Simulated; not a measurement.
# Ni2K2Br6, a composed functional: a self-consistent calculation at fixed positions

Program: an electronic-structure code (development build), plane waves with its own PAW datasets. The cell is a known structure type with other elements put in, at an estimated volume. It was generated, and needn't be a real material.

## Input

Lengths are in Å, energies in eV and positions fractional. Keys for the starting density, mixing and convergence are left out.

```yaml
crystal:
  lattice:
    - [3.545009, 6.140132, 0.0]
    - [-3.545009, 6.140132, 0.0]
    - [0.0, 0.0, 6.055975]
  atoms:
    - { symbol: Ni, position: [0.0, 0.0, 0.0] }
    - { symbol: Ni, position: [0.0, 0.0, 0.5] }
    - { symbol: K, position: [0.3333, 0.3334, 0.75] }
    - { symbol: K, position: [0.6666, 0.6667, 0.25] }
    - { symbol: Br, position: [0.157, 0.686, 0.25] }
    - { symbol: Br, position: [0.314, 0.843, 0.75] }
    - { symbol: Br, position: [0.157, 0.157, 0.25] }
    - { symbol: Br, position: [0.843, 0.314, 0.75] }
    - { symbol: Br, position: [0.686, 0.157, 0.25] }
    - { symbol: Br, position: [0.843, 0.843, 0.75] }
kpoints:
  mp_grid: { grid: [3, 3, 3], shift: [0.0, 0.0, 0.5] }
magnetization:
  spin_polarized: false
scf:
  occupations: { method: fermi_dirac, width: 0.013 }
  lower_state_search: "off"
hamiltonian:
  pseudopotentials: { kind: paw }
  xc:
    exchange: { pbe: { weight: 1.0, kappa: 0.718, mu: 0.1073 } }
    correlation: { pbe: { weight: 1.0, beta: 0.0703 } }
basis:
  ecutwfc: 420
```

## Result

- Free energy: -30920.9127 eV per cell, -3092.0913 eV per atom (its zero depends on the PAW datasets)
- Energy extrapolated to zero smearing: -30920.9051 eV per cell
- Valence electrons: 96
- k-points at the start of the run: 8
- Spin: not polarised

Electrons near each atom are the smooth valence density's integral over a sphere (radii in Å: Ni 1.38, K 1.40, Br 1.40). The spheres may overlap, only waves up to 11 Å⁻¹ are summed, and the values aren't ionic charges.

| Atom | Electrons |
|---|---|
| Ni 1 | 17.67 |
| Ni 2 | 17.67 |
| K 3 | 7.78 |
| K 4 | 7.78 |
| Br 5 | 6.12 |
| Br 6 | 6.12 |
| Br 7 | 6.12 |
| Br 8 | 6.12 |
| Br 9 | 6.12 |
| Br 10 | 6.12 |

Long-wave Fourier components of the smooth valence density, as its integral over the cell times exp(-iG·r), in electrons:

| h k l | d, Å | Re | Im |
|---|---|---|---|
| 0 1 0 | 6.140 | 33.9 | 0.00 |
| 1 0 0 | 6.140 | 33.9 | 0.00 |
| 1 1 0 | 6.140 | 33.9 | 0.00 |
| 0 1 1 | 4.312 | 4.35 | 0.00 |
| 0 1 -1 | 4.312 | -4.35 | 0.00 |
| 1 0 1 | 4.312 | 4.35 | 0.00 |
| 1 0 -1 | 4.312 | -4.35 | 0.00 |
| 1 1 1 | 4.312 | -4.35 | 0.00 |
| 1 1 -1 | 4.312 | 4.35 | 0.00 |
| 1 -1 0 | 3.545 | 33.1 | 0.01 |
| 1 2 0 | 3.545 | 33.1 | 0.00 |
| 2 1 0 | 3.545 | 33.1 | 0.00 |
| 0 2 0 | 3.070 | 13.5 | 0.00 |
| 2 0 0 | 3.070 | 13.5 | 0.00 |

This state isn't known to be the ground state.
